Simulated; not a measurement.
# Rh2Fe2, PBE with spin-orbit coupling: a self-consistent calculation at fixed positions

Program: an electronic-structure code (development build), plane waves with its own PAW datasets. The cell is strained, with displaced atoms. It was generated, and needn't be a real material.

## Input

Lengths are in Å, energies in eV and positions fractional. Keys for the starting density, mixing and convergence are left out.

```yaml
crystal:
  lattice:
    - [6.035655, -0.00038, -0.001054]
    - [-0.00019, 3.016635, -0.000176]
    - [-0.000527, -0.000176, 3.017202]
  atoms:
    - { symbol: Rh, position: [0.258818, 0.471849, 0.486373], spin: 1, spin_axis: [-0.00017, -6.0e-05, 1.0] }
    - { symbol: Rh, position: [0.768961, 0.527034, 0.485707], spin: -1, spin_axis: [-0.00017, -6.0e-05, 1.0] }
    - { symbol: Fe, position: [0.020876, 0.029485, 0.016099], spin: 4, spin_axis: [-0.00017, -6.0e-05, 1.0] }
    - { symbol: Fe, position: [0.491688, 0.949133, 0.004527], spin: -4, spin_axis: [-0.00017, -6.0e-05, 1.0] }
kpoints:
  mp_grid: { grid: [3, 6, 6], shift: [0.0, 0.5, 0.5] }
magnetization:
  noncollinear: true
  spin_orbit: true
scf:
  occupations: { method: fermi_dirac, width: 0.122 }
hamiltonian:
  pseudopotentials: { kind: paw_fr }
  xc: pbe
basis:
  ecutwfc: 420
```

## Result

- Free energy: -21770.7435 eV per cell, -5442.6859 eV per atom (its zero depends on the PAW datasets)
- Energy extrapolated to zero smearing: -21770.6478 eV per cell
- Valence electrons: 66
- k-points at the start of the run: 108
- Spin: spinor wavefunctions
- Total spin moment of the cell: about (0.0, 0.0, 0.0) μB

Electrons near each atom are the smooth valence density's integral over a sphere (radii in Å: Rh 1.40, Fe 1.40). The spheres may overlap, only waves up to 11 Å⁻¹ are summed, and the values aren't ionic charges. The spin moments are the program's own, under a smooth weight round each atom that overlaps its neighbours', so an atom can show some of a neighbour's spin and they needn't add up to the total.

| Atom | Electrons | Spin moment (x, y, z), μB |
|---|---|---|
| Rh 1 | 16.47 | 0.01, 0.00, -0.03 |
| Rh 2 | 16.27 | 0.00, 0.00, 0.07 |
| Fe 3 | 15.71 | 0.01, 0.00, 2.95 |
| Fe 4 | 15.63 | 0.01, 0.00, -2.96 |

Long-wave Fourier components of the smooth valence density, as the integral over the cell of the density times exp(-iG·r), in electrons:

| h k l | d, Å | Re | Im |
|---|---|---|---|
| 1 0 0 | 6.036 | 0.85 | -2.73 |
| 2 0 0 | 3.018 | 1.23 | 1.97 |
| 0 0 1 | 3.017 | 1.32 | -3.38 |
| 0 1 0 | 3.017 | 0.85 | 1.41 |
| 1 0 -1 | 2.699 | -0.61 | -1.06 |
| 1 -1 0 | 2.699 | 3.11 | 3.15 |
| 1 0 1 | 2.698 | -0.86 | -2.71 |
| 1 1 0 | 2.698 | -3.76 | -6.85 |
| 2 0 -1 | 2.134 | 31.6 | -4.03 |
| 2 -1 0 | 2.134 | 31.8 | -5.15 |
| 0 1 -1 | 2.133 | 31.5 | 1.07 |
| 2 1 0 | 2.133 | 30.0 | -2.60 |
| 2 0 1 | 2.133 | 31.6 | -3.74 |
| 0 1 1 | 2.133 | 31.3 | 1.35 |

This state isn't known to be the ground state.
